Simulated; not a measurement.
# YbSi2Os2, r2SCAN: a self-consistent calculation at fixed positions

Program: an electronic-structure code (development build), plane waves with its own PAW datasets. The cell is a crystal's, with a point defect. It was generated, and needn't be a real material.

## Input

Lengths are in Å, energies in eV and positions fractional. Keys for the starting density, mixing and convergence are left out.

```yaml
crystal:
  lattice:
    - [0.020538, 4.108184, 0.036899]
    - [4.085813, 0.020538, -0.049268]
    - [2.110737, 2.021251, -5.055877]
  atoms:
    - { symbol: Yb, position: [0.942471, 0.022898, 0.018587] }
    - { symbol: Si, position: [0.743629, 0.253531, 0.494341] }
    - { symbol: Os, position: [0.293065, 0.780235, 0.474012] }
    - { symbol: Si, position: [0.365566, 0.363905, 0.250362] }
    - { symbol: Os, position: [0.675097, 0.574601, 0.760733] }
kpoints:
  mp_grid: { grid: [5, 5, 4], shift: [0.5, 0.0, 0.0] }
magnetization:
  spin_polarized: false
scf:
  occupations: { method: fermi_dirac }
  lower_state_search: standard
hamiltonian:
  pseudopotentials: { kind: paw }
  xc: r2scan
basis:
  ecutwfc: 500
```

## Result

- Free energy: -37879.4468 eV per cell, -7575.8894 eV per atom (its zero depends on the PAW datasets)
- Energy extrapolated to zero smearing: -37879.3533 eV per cell
- Valence electrons: 64
- k-points at the start of the run: 51
- Spin: not polarised

Electrons near each atom are the smooth valence density's integral over a sphere (radii in Å: Yb 1.40, Si 1.40, Os 1.40). The spheres may overlap, only waves up to 11 Å⁻¹ are summed, and the values aren't ionic charges.

| Atom | Electrons |
|---|---|
| Yb 1 | 22.15 |
| Si 2 | 3.77 |
| Os 3 | 15.23 |
| Si 4 | 4.15 |
| Os 5 | 15.22 |

Long-wave Fourier components of the smooth valence density, as its integral over the cell times exp(-iG·r), in electrons:

| h k l | d, Å | Re | Im |
|---|---|---|---|
| 0 0 1 | 5.048 | 5.95 | 5.77 |
| 1 0 0 | 3.828 | 7.96 | 6.25 |
| 0 1 1 | 3.818 | 10.5 | -22.7 |
| 1 0 1 | 3.781 | 7.64 | 10.6 |
| 0 1 0 | 3.756 | 9.24 | 10.0 |
| 1 1 1 | 2.912 | 16.4 | 3.80 |
| 1 -1 0 | 2.882 | 12.3 | 3.17 |
| 0 1 2 | 2.628 | 19.9 | -2.36 |
| 1 0 -1 | 2.626 | 24.0 | 16.9 |
| 1 0 2 | 2.581 | 18.1 | -11.8 |
| 0 1 -1 | 2.568 | 15.6 | -0.29 |
| 1 -1 -1 | 2.534 | 15.7 | 1.06 |
| 1 1 2 | 2.527 | 23.6 | 5.61 |
| 0 0 2 | 2.524 | 13.8 | 0.04 |

This state isn't known to be the ground state.
